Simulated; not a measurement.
# CoSc, PBE: a self-consistent calculation at fixed positions

Program: an electronic-structure code (development build), plane waves with its own PAW datasets. The cell matches entry 1523971 of the Crystallography Open Database, at 1.019 times its volume per atom.

## Input

Lengths are in Å, energies in eV and positions fractional. Keys for the starting density, mixing and convergence are left out.

```yaml
crystal:
  lattice:
    - [3.164993, 0.0, 0.0]
    - [0.0, 3.164993, 0.0]
    - [0.0, 0.0, 3.164993]
  atoms:
    - { symbol: Co, position: [0.0, 0.0, 0.0] }
    - { symbol: Sc, position: [0.5, 0.5, 0.5] }
kpoints:
  mp_grid: { grid: [6, 6, 6], shift: [0.0, 0.0, 0.0] }
magnetization:
  spin_polarized: false
scf:
  occupations: { method: fermi_dirac }
  lower_state_search: "off"
hamiltonian:
  pseudopotentials: { kind: paw }
  xc: pbe
basis:
  ecutwfc: 420
```

## Result

- Free energy: -7262.6210 eV per cell, -3631.3105 eV per atom (its zero depends on the PAW datasets)
- Energy extrapolated to zero smearing: -7262.5892 eV per cell
- Valence electrons: 28
- k-points at the start of the run: 20
- Spin: not polarised

Electrons near each atom are the smooth valence density's integral over a sphere (radii in Å: Co 1.39, Sc 1.40). The spheres may overlap, only waves up to 11 Å⁻¹ are summed, and the values aren't ionic charges.

| Atom | Electrons |
|---|---|
| Co 1 | 16.65 |
| Sc 2 | 9.71 |

Long-wave Fourier components of the smooth valence density, as its integral over the cell times exp(-iG·r), in electrons:

| h k l | d, Å | Re | Im |
|---|---|---|---|
| 0 0 1 | 3.165 | 6.35 | 0.00 |
| 0 1 0 | 3.165 | 6.35 | 0.00 |
| 1 0 0 | 3.165 | 6.35 | 0.00 |
| 0 1 1 | 2.238 | 15.1 | 0.00 |
| 0 1 -1 | 2.238 | 15.1 | 0.00 |
| 1 0 1 | 2.238 | 15.1 | 0.00 |
| 1 0 -1 | 2.238 | 15.1 | 0.00 |
| 1 1 0 | 2.238 | 15.1 | 0.00 |
| 1 -1 0 | 2.238 | 15.1 | 0.00 |
| 1 1 1 | 1.827 | 5.18 | 0.00 |
| 1 1 -1 | 1.827 | 5.18 | 0.00 |
| 1 -1 1 | 1.827 | 5.18 | 0.00 |
| 1 -1 -1 | 1.827 | 5.18 | 0.00 |
| 0 0 2 | 1.583 | 10.2 | 0.00 |

This state isn't known to be the ground state.
